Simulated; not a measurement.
# Mn2Li4O6, PBE +U: a self-consistent calculation at fixed positions

Program: an electronic-structure code (development build), plane waves with its own PAW datasets. The cell matches entry 1514066 of the Crystallography Open Database, at 1.017 times its volume per atom.

## Input

Lengths are in Å, energies in eV and positions fractional. Keys for the starting density, mixing and convergence are left out.

```yaml
crystal:
  lattice:
    - [2.47224737, 4.27738117, 0.0]
    - [2.47224737, -4.27738117, 0.0]
    - [1.67214352, 0.0, -4.75467385]
  atoms:
    - { symbol: Mn, position: [0.1661, 0.8339, 0.0] }
    - { symbol: Mn, position: [0.8339, 0.1661, 0.0] }
    - { symbol: Li, position: [0.5, 0.5, 0.0] }
    - { symbol: Li, position: [0.0, 0.0, 0.5] }
    - { symbol: Li, position: [0.6617, 0.3383, 0.5] }
    - { symbol: Li, position: [0.3383, 0.6617, 0.5] }
    - { symbol: O, position: [0.219, 0.219, 0.774] }
    - { symbol: O, position: [0.781, 0.781, 0.226] }
    - { symbol: O, position: [0.5771, 0.9295, 0.7769] }
    - { symbol: O, position: [0.0705, 0.4229, 0.2231] }
    - { symbol: O, position: [0.4229, 0.0705, 0.2231] }
    - { symbol: O, position: [0.9295, 0.5771, 0.7769] }
kpoints:
  mp_grid: { grid: [5, 5, 4], shift: [0.0, 0.0, 0.5] }
magnetization:
  spin_polarized: true
scf:
  occupations: { method: gaussian, width: 0.0203 }
hamiltonian:
  pseudopotentials: { kind: paw }
  xc: pbe
  hubbard:
    projectors: all-electron-ortho-atomic
    sites: [{ species: Mn, l: d, u_eff: 5.64 }]
total_charge: 2
basis:
  ecutwfc: 420
```

## Result

- Free energy: -12036.9058 eV per cell, -1003.0755 eV per atom (its zero depends on the PAW datasets)
- Energy extrapolated to zero smearing: -12036.9054 eV per cell
- Valence electrons: 76
- k-points at the start of the run: 30
- Spin: collinear
- Total spin moment of the cell: about 4.0 μB

Electrons near each atom are the smooth valence density's integral over a sphere (radii in Å: Mn 1.40, Li 1.40, O 0.95). The spheres may overlap, only waves up to 11 Å⁻¹ are summed, and the values aren't ionic charges. The spin moments are the program's own, from other spheres that don't overlap.

| Atom | Electrons | Spin moment, μB |
|---|---|---|
| Mn 1 | 15.49 | 2.92 |
| Mn 2 | 15.49 | 2.92 |
| Li 3 | 3.62 | 0.00 |
| Li 4 | 3.31 | 0.00 |
| Li 5 | 3.23 | 0.00 |
| Li 6 | 3.23 | 0.00 |
| O 7 | 5.60 | -0.39 |
| O 8 | 5.60 | -0.39 |
| O 9 | 5.58 | -0.42 |
| O 10 | 5.58 | -0.42 |
| O 11 | 5.58 | -0.42 |
| O 12 | 5.58 | -0.42 |

Long-wave Fourier components of the smooth valence density, as its integral over the cell times exp(-iG·r), in electrons:

| h k l | d, Å | Re | Im |
|---|---|---|---|
| 0 0 1 | 4.755 | 25.4 | 0.00 |
| 1 -1 0 | 4.277 | -11.4 | 0.00 |
| 0 1 0 | 4.095 | 11.7 | 0.00 |
| 1 0 0 | 4.095 | 11.7 | 0.00 |
| 0 1 1 | 3.678 | 10.5 | 0.00 |
| 1 0 1 | 3.678 | 10.5 | 0.00 |
| 1 -1 1 | 3.180 | -9.04 | 0.00 |
| 1 -1 -1 | 3.180 | -9.04 | 0.00 |
| 0 1 -1 | 2.734 | 7.41 | 0.00 |
| 1 0 -1 | 2.734 | 7.41 | 0.00 |
| 1 1 1 | 2.438 | 12.9 | 0.00 |
| 1 -2 0 | 2.433 | -13.1 | 0.00 |
| 2 -1 0 | 2.433 | -13.1 | 0.00 |
| 0 1 2 | 2.379 | 5.42 | 0.00 |

This state isn't known to be the ground state.
